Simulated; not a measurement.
# O6Ti2Hg2, r2SCAN: a self-consistent calculation at fixed positions

Program: an electronic-structure code (development build), plane waves with its own PAW datasets. The cell is disordered. It was generated, and needn't be a real material.

## Input

Lengths are in Å, energies in eV and positions fractional. Keys for the starting density, mixing and convergence are left out.

```yaml
crystal:
  lattice:
    - [4.730709, 0.15887, 0.434069]
    - [0.049578, 5.150353, -0.049256]
    - [-0.3024, -0.065292, 4.748879]
  atoms:
    - { symbol: O, position: [0.585654, 0.517024, 0.035328] }
    - { symbol: O, position: [0.348345, 0.529623, 0.558825] }
    - { symbol: O, position: [0.976817, 0.024997, 0.18586] }
    - { symbol: O, position: [0.748376, 0.268943, 0.473801] }
    - { symbol: O, position: [0.21688, 0.840515, 0.919068] }
    - { symbol: O, position: [0.971385, 0.222002, 0.756886] }
    - { symbol: Ti, position: [0.509349, 0.90958, 0.295307] }
    - { symbol: Ti, position: [0.062892, 0.474579, 0.165263] }
    - { symbol: Hg, position: [0.43715, 0.185843, 0.80332] }
    - { symbol: Hg, position: [0.800056, 0.789752, 0.772065] }
kpoints:
  mp_grid: { grid: [4, 4, 4], shift: [0.5, 0.0, 0.5] }
magnetization:
  spin_polarized: false
scf:
  occupations: { method: fermi_dirac, width: 0.012 }
  lower_state_search: "off"
hamiltonian:
  pseudopotentials: { kind: paw }
  xc: r2scan
basis:
  ecutwfc: 500
```

## Result

- Free energy: -36060.8770 eV per cell, -3606.0877 eV per atom (its zero depends on the PAW datasets)
- Energy extrapolated to zero smearing: -36060.8756 eV per cell
- Valence electrons: 100
- k-points at the start of the run: 32
- Spin: not polarised

Electrons near each atom are the smooth valence density's integral over a sphere (radii in Å: O 0.95, Ti 1.40, Hg 1.40). The spheres may overlap, only waves up to 11 Å⁻¹ are summed, and the values aren't ionic charges.

| Atom | Electrons |
|---|---|
| O 1 | 5.61 |
| O 2 | 5.51 |
| O 3 | 5.46 |
| O 4 | 5.47 |
| O 5 | 5.57 |
| O 6 | 5.51 |
| Ti 7 | 10.58 |
| Ti 8 | 10.47 |
| Hg 9 | 18.99 |
| Hg 10 | 18.83 |

Long-wave Fourier components of the smooth valence density, as its integral over the cell times exp(-iG·r), in electrons:

| h k l | d, Å | Re | Im |
|---|---|---|---|
| 0 1 0 | 5.145 | 7.03 | -0.84 |
| 0 0 1 | 4.756 | 11.6 | 17.4 |
| 1 0 0 | 4.747 | -6.94 | 6.42 |
| 1 1 0 | 3.566 | -13.7 | 8.93 |
| 0 1 -1 | 3.537 | -1.88 | -3.23 |
| 0 1 1 | 3.449 | 3.61 | 9.10 |
| 1 -1 0 | 3.417 | 3.41 | -1.11 |
| 1 0 1 | 3.409 | -1.53 | -9.62 |
| 1 0 -1 | 3.313 | 8.87 | 1.72 |
| 1 1 1 | 2.858 | -17.5 | -8.57 |
| 1 1 -1 | 2.847 | 8.71 | 6.44 |
| 1 -1 1 | 2.825 | 20.5 | 7.11 |
| 1 -1 -1 | 2.727 | -9.82 | -26.4 |
| 0 2 0 | 2.572 | -5.99 | 4.69 |

This state isn't known to be the ground state.
